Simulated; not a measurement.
# Au2Pt, PBE: a self-consistent calculation at fixed positions

Program: an electronic-structure code (development build), plane waves with its own PAW datasets. The cell is a known structure type with other elements put in, then strained and with its atoms displaced. It was generated, and needn't be a real material.

## Input

Lengths are in Å, energies in eV and positions fractional. Keys for the starting density, mixing and convergence are left out.

```yaml
crystal:
  lattice:
    - [-5.2e-05, 3.997942, -0.000178]
    - [3.997868, -5.2e-05, -2.5e-05]
    - [1.998937, 1.999157, -4.75478]
  atoms:
    - { symbol: Au, position: [0.743142, 0.225164, 0.490505] }
    - { symbol: Au, position: [0.203169, 0.74671, 0.549077] }
    - { symbol: Pt, position: [0.995764, 0.001805, 0.982458] }
kpoints:
  mp_grid: { grid: [5, 5, 4], shift: [0.0, 0.0, 0.0] }
magnetization:
  spin_polarized: false
scf:
  occupations: { method: fermi_dirac }
  lower_state_search: "off"
hamiltonian:
  pseudopotentials: { kind: paw }
  xc: pbe
basis:
  ecutwfc: 420
```

## Result

- Free energy: -38819.3033 eV per cell, -12939.7678 eV per atom (its zero depends on the PAW datasets)
- Energy extrapolated to zero smearing: -38819.2499 eV per cell
- Valence electrons: 56
- k-points at the start of the run: 51
- Spin: not polarised

Electrons near each atom are the smooth valence density's integral over a sphere (radii in Å: Au 1.40, Pt 1.40). The spheres may overlap, only waves up to 11 Å⁻¹ are summed, and the values aren't ionic charges.

| Atom | Electrons |
|---|---|
| Au 1 | 17.68 |
| Au 2 | 17.70 |
| Pt 3 | 16.54 |

Long-wave Fourier components of the smooth valence density, as its integral over the cell times exp(-iG·r), in electrons:

| h k l | d, Å | Re | Im |
|---|---|---|---|
| 0 0 1 | 4.755 | -15.7 | 5.39 |
| 1 0 1 | 3.686 | 14.1 | 1.80 |
| 0 1 1 | 3.685 | 5.82 | 1.51 |
| 0 1 0 | 3.685 | 14.5 | 0.01 |
| 1 0 0 | 3.685 | 16.0 | 0.90 |
| 1 -1 0 | 2.827 | -11.4 | -1.36 |
| 1 1 1 | 2.827 | -11.6 | -1.61 |
| 1 0 2 | 2.484 | 3.92 | 2.57 |
| 0 1 2 | 2.484 | 16.7 | 0.57 |
| 0 1 -1 | 2.484 | 10.9 | -0.63 |
| 1 0 -1 | 2.484 | 3.15 | -2.48 |
| 1 -1 1 | 2.430 | 27.2 | 0.44 |
| 1 1 2 | 2.430 | 26.2 | 2.16 |
| 1 -1 -1 | 2.430 | 25.6 | 2.92 |

This state isn't known to be the ground state.
